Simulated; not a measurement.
# Ag4S6Ge2, PBE: a self-consistent calculation at fixed positions

Program: an electronic-structure code (development build), plane waves with its own PAW datasets. The cell is a slab in vacuum. It was generated, and needn't be a real material.

## Input

Lengths are in Å, energies in eV and positions fractional. Keys for the starting density, mixing and convergence are left out.

```yaml
crystal:
  lattice:
    - [6.980283, 0.0, 0.0]
    - [3.470967, 6.314535, 0.0]
    - [0.0, 0.0, 20.74914518]
  atoms:
    - { symbol: Ag, position: [0.026753, 0.293143, 0.61729154] }
    - { symbol: Ag, position: [0.028633, 0.677846, 0.46040863] }
    - { symbol: Ag, position: [0.729088, 0.985191, 0.62011685] }
    - { symbol: Ag, position: [0.316097, 0.99926, 0.46239675] }
    - { symbol: S, position: [0.341256, 0.666922, 0.51129398] }
    - { symbol: S, position: [0.686098, 0.313926, 0.35395752] }
    - { symbol: S, position: [0.952555, 0.33491, 0.48604014] }
    - { symbol: S, position: [0.074352, 0.654631, 0.63989399] }
    - { symbol: S, position: [0.692218, 0.03918, 0.48659429] }
    - { symbol: S, position: [0.374026, 0.925401, 0.64604248] }
    - { symbol: Ge, position: [0.440302, 0.570518, 0.62680159] }
    - { symbol: Ge, position: [0.603687, 0.401869, 0.46702687] }
kpoints:
  mp_grid: { grid: [3, 3, 1], shift: [0.5, 0.5, 0.0] }
magnetization:
  spin_polarized: false
scf:
  occupations: { method: fermi_dirac }
hamiltonian:
  pseudopotentials: { kind: paw }
  xc: pbe
basis:
  ecutwfc: 420
efield:
  axis: 3
  dipole_correction: true
```

## Result

- Free energy: -44361.6121 eV per cell, -3696.8010 eV per atom (its zero depends on the PAW datasets)
- Energy extrapolated to zero smearing: -44361.4430 eV per cell
- Valence electrons: 140
- k-points at the start of the run: 5
- Spin: not polarised

Electrons near each atom are the smooth valence density's integral over a sphere (radii in Å: Ag 1.40, S 1.32, Ge 1.40). The spheres may overlap, only waves up to 11 Å⁻¹ are summed, and the values aren't ionic charges.

| Atom | Electrons |
|---|---|
| Ag 1 | 17.80 |
| Ag 2 | 17.94 |
| Ag 3 | 17.85 |
| Ag 4 | 17.89 |
| S 5 | 5.51 |
| S 6 | 4.97 |
| S 7 | 5.24 |
| S 8 | 5.21 |
| S 9 | 5.16 |
| S 10 | 5.14 |
| Ge 11 | 12.73 |
| Ge 12 | 13.15 |

Long-wave Fourier components of the smooth valence density, as the integral over the cell of the density times exp(-iG·r), in electrons:

| h k l | d, Å | Re | Im |
|---|---|---|---|
| 0 0 1 | 20.749 | -116 | 27.5 |
| 0 0 2 | 10.375 | 59.6 | -31.8 |
| 0 0 3 | 6.916 | -6.40 | 6.53 |
| 0 1 0 | 6.314 | 0.15 | -0.70 |
| 1 0 0 | 6.117 | 2.31 | -0.88 |
| 1 1 0 | 6.101 | 8.30 | 0.71 |
| 0 1 1 | 6.041 | -1.15 | 2.46 |
| 0 1 -1 | 6.041 | 0.93 | -3.59 |
| 1 0 1 | 5.867 | -2.64 | 5.23 |
| 1 0 -1 | 5.867 | -2.21 | -0.21 |
| 1 1 1 | 5.854 | -6.49 | -4.02 |
| 1 1 -1 | 5.854 | -6.24 | 3.08 |
| 0 1 2 | 5.394 | -1.91 | 0.25 |
| 0 1 -2 | 5.394 | 1.72 | 7.32 |

This state isn't known to be the ground state.
